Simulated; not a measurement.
# C2Y4, a composed functional: a self-consistent calculation at fixed positions

Program: an electronic-structure code (development build), plane waves with its own PAW datasets. The cell is strained, with displaced atoms. It was generated, and needn't be a real material.

## Input

Lengths are in Å, energies in eV and positions fractional. Keys for the starting density, mixing and convergence are left out.

```yaml
crystal:
  lattice:
    - [5.549626, 3.124326, -0.123597]
    - [-1.860485, 3.142703, 0.04744]
    - [-0.135966, -2.083145, 6.081105]
  atoms:
    - { symbol: C, position: [0.990953, 0.976495, 0.013494] }
    - { symbol: C, position: [0.486252, 0.501842, 0.978903] }
    - { symbol: "Y", position: [0.152887, 0.390341, 0.759287] }
    - { symbol: "Y", position: [0.633023, 0.891796, 0.783978] }
    - { symbol: "Y", position: [0.376566, 0.117963, 0.238812] }
    - { symbol: "Y", position: [0.878837, 0.579961, 0.220859] }
kpoints:
  mp_grid: { grid: [3, 5, 3], shift: [0.0, 0.5, 0.5] }
magnetization:
  spin_polarized: false
scf:
  occupations: { method: fermi_dirac }
  lower_state_search: "off"
hamiltonian:
  pseudopotentials: { kind: paw }
  xc:
    exchange: { pbe: { weight: 1.0, kappa: 1.072, mu: 0.2513 } }
    correlation: pbesol
basis:
  ecutwfc: 420
```

## Result

- Free energy: -16027.3066 eV per cell, -2671.2178 eV per atom (its zero depends on the PAW datasets)
- Energy extrapolated to zero smearing: -16027.2266 eV per cell
- Valence electrons: 52
- k-points at the start of the run: 23
- Spin: not polarised

Electrons near each atom are the smooth valence density's integral over a sphere (radii in Å: C 1.06, Y 1.40). The spheres may overlap, only waves up to 11 Å⁻¹ are summed, and the values aren't ionic charges.

| Atom | Electrons |
|---|---|
| C 1 | 3.65 |
| C 2 | 3.70 |
| Y 3 | 8.92 |
| Y 4 | 8.96 |
| Y 5 | 8.84 |
| Y 6 | 8.94 |

Long-wave Fourier components of the smooth valence density, as its integral over the cell times exp(-iG·r), in electrons:

| h k l | d, Å | Re | Im |
|---|---|---|---|
| 1 0 0 | 6.229 | -0.77 | -0.89 |
| 0 0 1 | 6.079 | 12.0 | 0.14 |
| 1 0 -1 | 4.889 | -0.82 | 2.84 |
| 1 0 1 | 3.958 | 0.42 | -0.12 |
| 0 1 0 | 3.521 | -0.86 | -0.69 |
| 0 1 -1 | 3.472 | 1.09 | 1.18 |
| 1 -1 0 | 3.170 | 3.41 | 0.31 |
| 2 0 0 | 3.114 | 3.03 | 1.13 |
| 1 1 -1 | 3.091 | 6.04 | 0.52 |
| 2 0 -1 | 3.041 | -15.8 | 3.28 |
| 0 0 2 | 3.040 | -15.2 | 0.42 |
| 1 0 -2 | 2.988 | 0.65 | 3.97 |
| 1 -1 1 | 2.978 | -15.8 | 2.24 |
| 1 1 0 | 2.970 | -15.4 | 1.39 |

This state isn't known to be the ground state.
